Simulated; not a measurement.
# CdPdF6, r2SCAN with spin-orbit coupling: a self-consistent calculation at fixed positions

Program: an electronic-structure code (development build), plane waves with its own PAW datasets. The cell is a known structure type with other elements put in, then strained and with its atoms displaced. It was generated, and needn't be a real material.

## Input

Lengths are in Å, energies in eV and positions fractional. Keys for the starting density, mixing and convergence are left out.

```yaml
crystal:
  lattice:
    - [2.492313, 4.459885, 0.050772]
    - [-2.605479, 4.525222, 0.039028]
    - [0.048442, -2.947712, 4.717216]
  atoms:
    - { symbol: Cd, position: [0.520803, 0.488087, 0.513681] }
    - { symbol: Pd, position: [0.987443, 0.033933, 0.012357], spin: 1, spin_axis: [0.00871, -0.52991, 0.84801] }
    - { symbol: F, position: [0.254023, 0.619397, 0.759843] }
    - { symbol: F, position: [0.881227, 0.228308, 0.790407] }
    - { symbol: F, position: [0.634807, 0.900078, 0.76802] }
    - { symbol: F, position: [0.830578, 0.365443, 0.250757] }
    - { symbol: F, position: [0.076906, 0.805601, 0.207468] }
    - { symbol: F, position: [0.395442, 0.061882, 0.207121] }
kpoints:
  mp_grid: { grid: [4, 4, 4], shift: [0.5, 0.5, 0.0] }
magnetization:
  noncollinear: true
  spin_orbit: true
scf:
  occupations: { method: fermi_dirac }
hamiltonian:
  pseudopotentials: { kind: paw_fr }
  xc: r2scan
basis:
  ecutwfc: 500
```

## Result

- Free energy: -20091.4272 eV per cell, -2511.4284 eV per atom (its zero depends on the PAW datasets)
- Energy extrapolated to zero smearing: -20091.4271 eV per cell
- Valence electrons: 80
- k-points at the start of the run: 64
- Spin: spinor wavefunctions, with every site's spin moment under 0.01 μB

Electrons near each atom are the smooth valence density's integral over a sphere (radii in Å: Cd 1.40, Pd 1.40, F 0.96). The spheres may overlap, only waves up to 11 Å⁻¹ are summed, and the values aren't ionic charges.

| Atom | Electrons |
|---|---|
| Cd 1 | 18.68 |
| Pd 2 | 19.56 |
| F 3 | 6.73 |
| F 4 | 6.96 |
| F 5 | 6.72 |
| F 6 | 6.89 |
| F 7 | 6.86 |
| F 8 | 6.71 |

Long-wave Fourier components of the smooth valence density, as its integral over the cell times exp(-iG·r), in electrons:

| h k l | d, Å | Re | Im |
|---|---|---|---|
| 0 0 1 | 4.746 | 4.06 | 0.58 |
| 0 1 0 | 4.282 | 2.76 | -3.46 |
| 1 1 -1 | 4.258 | 3.66 | -3.40 |
| 1 0 0 | 4.207 | 1.85 | 4.48 |
| 1 1 0 | 3.833 | 31.9 | -4.00 |
| 0 1 -1 | 3.783 | 33.4 | 2.93 |
| 1 0 -1 | 3.710 | 31.9 | 4.07 |
| 0 1 1 | 2.795 | 22.6 | -5.01 |
| 1 0 1 | 2.783 | 20.8 | -6.09 |
| 1 1 -2 | 2.763 | 18.2 | 0.96 |
| 1 2 -1 | 2.611 | 5.19 | -0.46 |
| 2 1 -1 | 2.553 | 13.8 | 1.52 |
| 1 -1 0 | 2.548 | 6.62 | 2.84 |
| 1 1 1 | 2.427 | -6.01 | 1.39 |

This state isn't known to be the ground state.
